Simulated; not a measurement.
# B4W4Co4, PBE: a self-consistent calculation at fixed positions

Program: an electronic-structure code (development build), plane waves with its own PAW datasets. The cell is disordered. It was generated, and needn't be a real material.

## Input

Lengths are in Å, energies in eV and positions fractional. Keys for the starting density, mixing and convergence are left out.

```yaml
crystal:
  lattice:
    - [5.724386, -0.423172, -1.032757]
    - [0.438622, 5.251896, -0.270325]
    - [-0.573018, -0.01758, 4.569341]
  atoms:
    - { symbol: B, position: [0.608352, 0.309999, 0.468707] }
    - { symbol: B, position: [0.979573, 0.526966, 0.727409] }
    - { symbol: B, position: [0.760944, 0.90238, 0.24085] }
    - { symbol: B, position: [0.022748, 0.836334, 0.892249] }
    - { symbol: W, position: [0.83431, 0.463016, 0.213762] }
    - { symbol: W, position: [0.544147, 0.11929, 0.847714] }
    - { symbol: W, position: [0.262257, 0.386349, 0.131383] }
    - { symbol: W, position: [0.068893, 0.135813, 0.603024] }
    - { symbol: Co, position: [0.18786, 0.70917, 0.490268] }
    - { symbol: Co, position: [0.480262, 0.675812, 0.918838] }
    - { symbol: Co, position: [0.651981, 0.716689, 0.550842] }
    - { symbol: Co, position: [0.369421, 0.948203, 0.241913] }
kpoints:
  mp_grid: { grid: [3, 4, 4], shift: [0.5, 0.0, 0.0] }
magnetization:
  spin_polarized: false
scf:
  occupations: { method: fermi_dirac }
  lower_state_search: "off"
hamiltonian:
  pseudopotentials: { kind: paw }
  xc: pbe
basis:
  ecutwfc: 420
```

## Result

- Free energy: -62660.1607 eV per cell, -5221.6801 eV per atom (its zero depends on the PAW datasets)
- Energy extrapolated to zero smearing: -62659.9693 eV per cell
- Valence electrons: 136
- k-points at the start of the run: 26
- Spin: not polarised

Electrons near each atom are the smooth valence density's integral over a sphere (radii in Å: B 1.15, W 1.40, Co 1.39). The spheres may overlap, only waves up to 11 Å⁻¹ are summed, and the values aren't ionic charges.

| Atom | Electrons |
|---|---|
| B 1 | 3.02 |
| B 2 | 3.31 |
| B 3 | 2.94 |
| B 4 | 2.84 |
| W 5 | 12.96 |
| W 6 | 12.81 |
| W 7 | 12.88 |
| W 8 | 12.79 |
| Co 9 | 17.51 |
| Co 10 | 17.59 |
| Co 11 | 17.54 |
| Co 12 | 17.46 |

Long-wave Fourier components of the smooth valence density, as the integral over the cell of the density times exp(-iG·r), in electrons:

| h k l | d, Å | Re | Im |
|---|---|---|---|
| 1 0 0 | 5.568 | -21.6 | -14.2 |
| 0 1 0 | 5.266 | -3.28 | 23.8 |
| 0 0 1 | 4.388 | -8.66 | -5.80 |
| 1 0 -1 | 4.087 | -8.98 | 2.09 |
| 1 -1 0 | 3.828 | -8.71 | 7.00 |
| 1 1 0 | 3.824 | -6.78 | -24.7 |
| 0 1 -1 | 3.479 | -1.23 | -17.3 |
| 1 1 -1 | 3.322 | 1.91 | -4.69 |
| 0 1 1 | 3.272 | -6.57 | -12.4 |
| 1 -1 -1 | 3.142 | 10.9 | -10.3 |
| 1 0 1 | 3.036 | -26.3 | -3.66 |
| 2 0 0 | 2.784 | -0.14 | -7.79 |
| 2 0 -1 | 2.749 | -8.14 | 3.27 |
| 1 -1 1 | 2.681 | -12.0 | 20.2 |

This state isn't known to be the ground state. Spin polarisation was switched off, and a magnetic state may lie much lower.
